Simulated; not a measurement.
# Pd4Hg2Se6, r2SCAN: a self-consistent calculation at fixed positions

Program: an electronic-structure code (development build), plane waves with its own PAW datasets. The cell is a known structure type with other elements put in, at an estimated volume. It was generated, and needn't be a real material.

## Input

Lengths are in Å, energies in eV and positions fractional. Keys for the starting density, mixing and convergence are left out.

```yaml
crystal:
  lattice:
    - [7.411326, 0.0, 0.0]
    - [0.0, 7.411326, 0.0]
    - [0.0, 0.0, 5.341356]
  atoms:
    - { symbol: Pd, position: [0.0, 0.0, 0.0] }
    - { symbol: Pd, position: [0.5, 0.0, 0.0] }
    - { symbol: Pd, position: [0.0, 0.5, 0.0] }
    - { symbol: Pd, position: [0.5, 0.5, 0.0] }
    - { symbol: Hg, position: [0.33333, 0.66667, 0.3507] }
    - { symbol: Hg, position: [0.66667, 0.33333, 0.6493] }
    - { symbol: Se, position: [0.8196, 0.1804, 0.2492] }
    - { symbol: Se, position: [0.8196, 0.6392, 0.2492] }
    - { symbol: Se, position: [0.3608, 0.1804, 0.2492] }
    - { symbol: Se, position: [0.1804, 0.8196, 0.7508] }
    - { symbol: Se, position: [0.6392, 0.8196, 0.7508] }
    - { symbol: Se, position: [0.1804, 0.3608, 0.7508] }
kpoints:
  mp_grid: { grid: [3, 3, 4], shift: [0.5, 0.5, 0.0] }
magnetization:
  spin_polarized: false
scf:
  occupations: { method: gaussian, width: 0.0187 }
  lower_state_search: "off"
hamiltonian:
  pseudopotentials: { kind: paw }
  xc: r2scan
basis:
  ecutwfc: 500
```

## Result

- Free energy: -88462.6623 eV per cell, -7371.8885 eV per atom (its zero depends on the PAW datasets)
- Energy extrapolated to zero smearing: -88462.6616 eV per cell
- Valence electrons: 208
- k-points at the start of the run: 14
- Spin: not polarised

Electrons near each atom are the smooth valence density's integral over a sphere (radii in Å: Pd 1.40, Hg 1.40, Se 1.40). The spheres may overlap, only waves up to 11 Å⁻¹ are summed, and the values aren't ionic charges.

| Atom | Electrons |
|---|---|
| Pd 1 | 17.22 |
| Pd 2 | 17.64 |
| Pd 3 | 17.64 |
| Pd 4 | 17.12 |
| Hg 5 | 18.53 |
| Hg 6 | 18.53 |
| Se 7 | 14.95 |
| Se 8 | 15.09 |
| Se 9 | 15.09 |
| Se 10 | 14.95 |
| Se 11 | 15.09 |
| Se 12 | 15.09 |

Long-wave Fourier components of the smooth valence density, as its integral over the cell times exp(-iG·r), in electrons:

| h k l | d, Å | Re | Im |
|---|---|---|---|
| 0 1 0 | 7.411 | -12.2 | 0.00 |
| 1 0 0 | 7.411 | -12.2 | 0.00 |
| 0 0 1 | 5.341 | 42.3 | 0.00 |
| 1 1 0 | 5.241 | 7.87 | 0.00 |
| 1 -1 0 | 5.241 | -11.0 | 0.00 |
| 0 1 1 | 4.333 | 3.89 | 0.00 |
| 0 1 -1 | 4.333 | 14.6 | 0.00 |
| 1 0 1 | 4.333 | 14.6 | 0.00 |
| 1 0 -1 | 4.333 | 3.89 | 0.00 |
| 1 1 1 | 3.741 | -17.2 | 0.00 |
| 1 1 -1 | 3.741 | -17.2 | 0.00 |
| 1 -1 1 | 3.741 | 3.31 | 0.00 |
| 1 -1 -1 | 3.741 | 13.7 | 0.00 |
| 0 2 0 | 3.706 | 3.35 | 0.00 |

This state isn't known to be the ground state.
